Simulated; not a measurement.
# Mn3Ni3As3, a composed functional: a self-consistent calculation at fixed positions

Program: an electronic-structure code (development build), plane waves with its own PAW datasets. The cell is a known structure type with other elements put in, at an estimated volume. It was generated, and needn't be a real material.

## Input

Lengths are in Å, energies in eV and positions fractional. Keys for the starting density, mixing and convergence are left out.

```yaml
crystal:
  lattice:
    - [6.464592, 0.0, 0.0]
    - [-3.232296, 5.598502, 0.0]
    - [0.0, 0.0, 3.585762]
  atoms:
    - { symbol: Mn, position: [0.594, 0.0, 0.5] }
    - { symbol: Mn, position: [0.406, 0.406, 0.5] }
    - { symbol: Mn, position: [0.0, 0.594, 0.5] }
    - { symbol: Ni, position: [0.257, 0.0, 0.0] }
    - { symbol: Ni, position: [0.743, 0.743, 0.0] }
    - { symbol: Ni, position: [0.0, 0.257, 0.0] }
    - { symbol: As, position: [0.0, 0.0, 0.5] }
    - { symbol: As, position: [0.3333, 0.6667, 0.0] }
    - { symbol: As, position: [0.6667, 0.3333, 0.0] }
kpoints:
  mp_grid: { grid: [3, 3, 5], shift: [0.0, 0.0, 0.0] }
magnetization:
  spin_polarized: false
scf:
  occupations: { method: fermi_dirac }
  lower_state_search: "off"
hamiltonian:
  pseudopotentials: { kind: paw }
  xc: { exchange: { rpbe: 0.82, slater: 0.18 }, correlation: pbe }
basis:
  ecutwfc: 420
```

## Result

- Free energy: -43659.2426 eV per cell, -4851.0270 eV per atom (its zero depends on the PAW datasets)
- Energy extrapolated to zero smearing: -43658.9600 eV per cell
- Valence electrons: 144
- k-points at the start of the run: 12
- Spin: not polarised

Electrons near each atom are the smooth valence density's integral over a sphere (radii in Å: Mn 1.40, Ni 1.38, As 1.40). The spheres may overlap, only waves up to 11 Å⁻¹ are summed, and the values aren't ionic charges.

| Atom | Electrons |
|---|---|
| Mn 1 | 14.26 |
| Mn 2 | 14.26 |
| Mn 3 | 14.26 |
| Ni 4 | 17.73 |
| Ni 5 | 17.73 |
| Ni 6 | 17.73 |
| As 7 | 14.38 |
| As 8 | 14.32 |
| As 9 | 14.32 |

Long-wave Fourier components of the smooth valence density, as its integral over the cell times exp(-iG·r), in electrons:

| h k l | d, Å | Re | Im |
|---|---|---|---|
| 1 0 0 | 5.598 | 6.22 | 0.00 |
| 0 1 0 | 5.598 | 6.22 | 0.00 |
| 1 -1 0 | 5.598 | 6.20 | 0.00 |
| 0 0 1 | 3.586 | 20.7 | 0.00 |
| 1 1 0 | 3.232 | 2.24 | -7.25 |
| 1 -2 0 | 3.232 | 2.24 | -7.25 |
| 2 -1 0 | 3.232 | 2.24 | 7.25 |
| 1 0 1 | 3.019 | -0.77 | 0.00 |
| 1 0 -1 | 3.019 | -0.77 | 0.00 |
| 0 1 1 | 3.019 | -0.77 | 0.00 |
| 0 1 -1 | 3.019 | -0.77 | 0.00 |
| 1 -1 1 | 3.019 | -0.78 | 0.00 |
| 1 -1 -1 | 3.019 | -0.78 | 0.00 |
| 2 0 0 | 2.799 | 4.39 | 0.00 |

This state isn't known to be the ground state.
